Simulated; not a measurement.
# Ge2Yb2S2, a composed functional: a self-consistent calculation at fixed positions

Program: an electronic-structure code (development build), plane waves with its own PAW datasets. The cell is a known structure type with other elements put in, at an estimated volume. It was generated, and needn't be a real material.

## Input

Lengths are in Å, energies in eV and positions fractional. Keys for the starting density, mixing and convergence are left out.

```yaml
crystal:
  lattice:
    - [0.0, 3.801499, 0.0]
    - [3.801499, 0.0, 0.0]
    - [1.90075, 1.90075, -8.266194]
  atoms:
    - { symbol: Ge, position: [0.5, 0.0, 0.0] }
    - { symbol: Ge, position: [0.0, 0.5, 0.0] }
    - { symbol: Yb, position: [0.1394, 0.1394, 0.7212] }
    - { symbol: Yb, position: [0.8606, 0.8606, 0.2788] }
    - { symbol: S, position: [0.3113, 0.3113, 0.3774] }
    - { symbol: S, position: [0.6887, 0.6887, 0.6226] }
kpoints:
  mp_grid: { grid: [3, 3, 1], shift: [0, 0, 0] }
magnetization:
  spin_polarized: false
scf:
  occupations: { method: fermi_dirac, width: 0.0546 }
hamiltonian:
  pseudopotentials: { kind: paw }
  xc:
    exchange: pbe
    correlation: pbe
    exx: { coeff: 0.421, omega: 0.219 }
basis:
  ecutwfc: 420
```

## Result

The hybrid ran on the mesh above. Its free energy and density were then corrected to a 5×5×2 mesh, by adding the change that a PBE run showed between the two meshes.

- Free energy: -37989.8050 eV per cell, -6331.6342 eV per atom (its zero depends on the PAW datasets)
- Valence electrons: 88
- k-points at the start of the run: 4
- Spin: not polarised

Electrons near each atom are the smooth valence density's integral over a sphere (radii in Å: Ge 1.40, Yb 1.40, S 1.32). The spheres may overlap, only waves up to 11 Å⁻¹ are summed, and the values aren't ionic charges.

| Atom | Electrons |
|---|---|
| Ge 1 | 12.92 |
| Ge 2 | 12.92 |
| Yb 3 | 22.22 |
| Yb 4 | 22.22 |
| S 5 | 5.36 |
| S 6 | 5.36 |

Long-wave Fourier components of the smooth valence density, as its integral over the cell times exp(-iG·r), in electrons:

| h k l | d, Å | Re | Im |
|---|---|---|---|
| 0 0 1 | 8.266 | 10.3 | 0.00 |
| 0 0 2 | 4.133 | -13.4 | 0.00 |
| 0 1 1 | 3.705 | 20.9 | 0.00 |
| 1 0 1 | 3.705 | 20.9 | 0.00 |
| 0 1 0 | 3.705 | 20.8 | 0.00 |
| 1 0 0 | 3.705 | 20.8 | 0.00 |
| 0 1 2 | 3.129 | -24.2 | 0.00 |
| 0 1 -1 | 3.129 | -24.2 | 0.00 |
| 1 0 2 | 3.129 | -24.2 | 0.00 |
| 1 0 -1 | 3.129 | -24.2 | 0.00 |
| 0 0 3 | 2.755 | 37.8 | 0.00 |
| 1 1 1 | 2.688 | 17.1 | 0.00 |
| 1 -1 0 | 2.688 | 17.2 | 0.00 |
| 1 1 0 | 2.556 | -25.3 | 0.00 |

This state isn't known to be the ground state.
